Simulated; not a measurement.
# Cr4O6, a composed functional: a self-consistent calculation at fixed positions

Program: an electronic-structure code (development build), plane waves with its own PAW datasets. The cell is strained, with displaced atoms. It was generated, and needn't be a real material.

## Input

Lengths are in Å, energies in eV and positions fractional. Keys for the starting density, mixing and convergence are left out.

```yaml
crystal:
  lattice:
    - [5.30002712, -0.01630948, 0.044231]
    - [3.02660683, 4.3637813, 0.05952548]
    - [3.06883624, 1.61648248, 4.11575784]
  atoms:
    - { symbol: Cr, position: [0.11848914, 0.08942588, 0.10057457] }
    - { symbol: Cr, position: [0.41203494, 0.39104044, 0.38883417] }
    - { symbol: Cr, position: [0.90052767, 0.88669305, 0.90423223] }
    - { symbol: Cr, position: [0.58405379, 0.61498309, 0.5930696] }
    - { symbol: O, position: [0.69715736, 0.81697011, 0.23852101] }
    - { symbol: O, position: [0.24035183, 0.69773868, 0.80124298] }
    - { symbol: O, position: [0.80348994, 0.24602161, 0.69243525] }
    - { symbol: O, position: [0.29428551, 0.19534037, 0.74765708] }
    - { symbol: O, position: [0.77867733, 0.29572274, 0.19046842] }
    - { symbol: O, position: [0.21075729, 0.72454512, 0.31665457] }
kpoints:
  mp_grid: { grid: [3, 3, 3], shift: [0, 0, 0] }
magnetization:
  spin_polarized: false
scf:
  occupations: { method: fermi_dirac }
hamiltonian:
  pseudopotentials: { kind: paw }
  xc:
    exchange: pbe
    correlation: pbe
    exx: { coeff: 0.312, omega: 0.269 }
basis:
  ecutwfc: 420
```

## Result

The hybrid ran on the mesh above. Its free energy and density were then corrected to a 5×5×5 mesh, by adding the change that a PBE run showed between the two meshes.

- Free energy: -16877.0215 eV per cell, -1687.7021 eV per atom (its zero depends on the PAW datasets)
- Valence electrons: 92
- k-points at the start of the run: 14
- Spin: not polarised

Electrons near each atom are the smooth valence density's integral over a sphere (radii in Å: Cr 1.40, O 0.95). The spheres may overlap, only waves up to 11 Å⁻¹ are summed, and the values aren't ionic charges.

| Atom | Electrons |
|---|---|
| Cr 1 | 18.81 |
| Cr 2 | 18.82 |
| Cr 3 | 19.32 |
| Cr 4 | 18.46 |
| O 5 | 6.70 |
| O 6 | 6.77 |
| O 7 | 6.34 |
| O 8 | 6.55 |
| O 9 | 6.55 |
| O 10 | 6.64 |

Long-wave Fourier components of the smooth valence density, as its integral over the cell times exp(-iG·r), in electrons:

| h k l | d, Å | Re | Im |
|---|---|---|---|
| 1 1 1 | 4.511 | -1.86 | 0.37 |
| 0 0 1 | 4.077 | 0.26 | -0.99 |
| 1 0 0 | 4.059 | -0.73 | -1.50 |
| 0 1 0 | 4.051 | 0.88 | 1.29 |
| 0 1 1 | 3.640 | 20.0 | 0.77 |
| 1 0 1 | 3.617 | 22.5 | 1.18 |
| 1 1 0 | 3.558 | 20.1 | 0.24 |
| 1 1 2 | 2.676 | -35.5 | -0.74 |
| 1 2 1 | 2.638 | -35.6 | -0.60 |
| 2 1 1 | 2.634 | -35.2 | -0.83 |
| 1 -1 0 | 2.467 | 23.5 | 0.41 |
| 1 0 -1 | 2.460 | 24.4 | -0.81 |
| 0 1 -1 | 2.449 | 24.9 | -0.08 |
| 1 2 2 | 2.303 | 0.60 | 0.30 |

This state isn't known to be the ground state.
